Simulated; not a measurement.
# O3TiPb, PBE with spin-orbit coupling: a self-consistent calculation at fixed positions

Program: an electronic-structure code (development build), plane waves with its own PAW datasets. The cell is a crystal's, with a point defect. It was generated, and needn't be a real material.

## Input

Lengths are in Å, energies in eV and positions fractional. Keys for the starting density, mixing and convergence are left out.

```yaml
crystal:
  lattice:
    - [3.849204, -0.002807, -0.000919]
    - [-0.002807, 3.846019, 3.5e-05]
    - [-0.000973, 3.7e-05, 4.072856]
  atoms:
    - { symbol: O, position: [0.492531, 0.016055, 0.618974] }
    - { symbol: Ti, position: [0.981997, 0.500673, 0.616009] }
    - { symbol: O, position: [0.506243, 0.489709, 0.141377] }
    - { symbol: Pb, position: [0.010247, 0.01114, 0.007521] }
    - { symbol: O, position: [0.504635, 0.495076, 0.536664] }
kpoints:
  mp_grid: { grid: [5, 5, 5], shift: [0.0, 0.5, 0.5] }
magnetization:
  noncollinear: true
  spin_orbit: true
scf:
  occupations: { method: fermi_dirac }
hamiltonian:
  pseudopotentials: { kind: paw_fr }
  xc: pbe
basis:
  ecutwfc: 420
```

## Result

- Free energy: -16138.6951 eV per cell, -3227.7390 eV per atom (its zero depends on the PAW datasets)
- Energy extrapolated to zero smearing: -16138.6443 eV per cell
- Valence electrons: 44
- k-points at the start of the run: 63
- Spin: spinor wavefunctions, with every site's spin moment under 0.01 μB

Electrons near each atom are the smooth valence density's integral over a sphere (radii in Å: O 0.95, Ti 1.40, Pb 1.40). The spheres may overlap, only waves up to 11 Å⁻¹ are summed, and the values aren't ionic charges.

| Atom | Electrons |
|---|---|
| O 1 | 5.46 |
| Ti 2 | 11.43 |
| O 3 | 5.48 |
| Pb 4 | 12.25 |
| O 5 | 5.65 |

Long-wave Fourier components of the smooth valence density, as its integral over the cell times exp(-iG·r), in electrons:

| h k l | d, Å | Re | Im |
|---|---|---|---|
| 0 0 1 | 4.073 | -2.28 | 6.13 |
| 1 0 0 | 3.849 | 2.98 | 0.50 |
| 0 1 0 | 3.846 | -4.11 | -1.57 |
| 1 0 -1 | 2.798 | 6.58 | -4.62 |
| 1 0 1 | 2.797 | 5.95 | 2.81 |
| 0 1 1 | 2.796 | 10.3 | -0.10 |
| 0 1 -1 | 2.796 | 10.2 | -0.41 |
| 1 -1 0 | 2.723 | 3.98 | -2.00 |
| 1 1 0 | 2.719 | 3.90 | -1.33 |
| 1 -1 -1 | 2.264 | 10.2 | 9.00 |
| 1 -1 1 | 2.263 | 11.3 | -7.24 |
| 1 1 -1 | 2.261 | 10.4 | 7.85 |
| 1 1 1 | 2.261 | 11.1 | -8.45 |
| 0 0 2 | 2.036 | 7.29 | -12.8 |

This state isn't known to be the ground state.
